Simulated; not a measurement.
# Br9Li3Bi2, a composed functional: a self-consistent calculation at fixed positions

Program: an electronic-structure code (development build), plane waves with its own PAW datasets. The cell is a known structure type with other elements put in, at an estimated volume. It was generated, and needn't be a real material.

## Input

Lengths are in Å, energies in eV and positions fractional. Keys for the starting density, mixing and convergence are left out.

```yaml
crystal:
  lattice:
    - [3.624756, 6.278258, 0.0]
    - [-3.624756, 6.278258, 0.0]
    - [0.0, 0.0, 8.972772]
  atoms:
    - { symbol: Br, position: [0.5, 0.0, 0.0] }
    - { symbol: Br, position: [0.5, 0.5, 0.0] }
    - { symbol: Br, position: [0.0, 0.5, 0.0] }
    - { symbol: Br, position: [0.3352, 0.8324, 0.3394] }
    - { symbol: Br, position: [0.8324, 0.3352, 0.3394] }
    - { symbol: Br, position: [0.8324, 0.8324, 0.3394] }
    - { symbol: Br, position: [0.1676, 0.1676, 0.6606] }
    - { symbol: Br, position: [0.1676, 0.6648, 0.6606] }
    - { symbol: Br, position: [0.6648, 0.1676, 0.6606] }
    - { symbol: Li, position: [0.6667, 0.6666, 0.6669] }
    - { symbol: Li, position: [0.3333, 0.3334, 0.3331] }
    - { symbol: Bi, position: [0.6667, 0.6666, 0.1918] }
    - { symbol: Bi, position: [0.3333, 0.3334, 0.8082] }
    - { symbol: Li, position: [0.0, 0.0, 0.0] }
kpoints:
  mp_grid: { grid: [3, 3, 2], shift: [0.0, 0.0, 0.5] }
magnetization:
  spin_polarized: false
scf:
  occupations: { method: fermi_dirac }
  lower_state_search: "off"
hamiltonian:
  pseudopotentials: { kind: paw }
  xc: { exchange: r2scan, correlation: pbe }
basis:
  ecutwfc: 500
```

## Result

- Free energy: -50575.6035 eV per cell, -3612.5431 eV per atom (its zero depends on the PAW datasets)
- Energy extrapolated to zero smearing: -50575.6035 eV per cell
- Valence electrons: 102
- k-points at the start of the run: 6
- Spin: not polarised

Electrons near each atom are the smooth valence density's integral over a sphere (radii in Å: Br 1.40, Li 1.40, Bi 1.40). The spheres may overlap, only waves up to 11 Å⁻¹ are summed, and the values aren't ionic charges.

| Atom | Electrons |
|---|---|
| Br 1 | 6.27 |
| Br 2 | 6.27 |
| Br 3 | 6.27 |
| Br 4 | 6.25 |
| Br 5 | 6.25 |
| Br 6 | 6.25 |
| Br 7 | 6.25 |
| Br 8 | 6.25 |
| Br 9 | 6.25 |
| Li 10 | 2.04 |
| Li 11 | 2.04 |
| Bi 12 | 13.05 |
| Bi 13 | 13.05 |
| Li 14 | 2.04 |

Long-wave Fourier components of the smooth valence density, as its integral over the cell times exp(-iG·r), in electrons:

| h k l | d, Å | Re | Im |
|---|---|---|---|
| 0 0 1 | 8.973 | 8.49 | 0.00 |
| 0 1 0 | 6.278 | -12.7 | 0.00 |
| 1 1 0 | 6.278 | -12.7 | 0.00 |
| 1 0 0 | 6.278 | -12.7 | 0.00 |
| 0 1 1 | 5.144 | 14.4 | 0.00 |
| 0 1 -1 | 5.144 | -32.3 | 0.00 |
| 1 1 1 | 5.144 | -32.3 | 0.00 |
| 1 1 -1 | 5.144 | 14.4 | 0.00 |
| 1 0 1 | 5.144 | 14.4 | 0.00 |
| 1 0 -1 | 5.144 | -32.3 | 0.00 |
| 0 0 2 | 4.486 | -14.0 | 0.00 |
| 0 1 2 | 3.650 | 11.4 | 0.00 |
| 0 1 -2 | 3.650 | -3.28 | 0.00 |
| 1 1 2 | 3.650 | -3.29 | 0.00 |

This state isn't known to be the ground state.
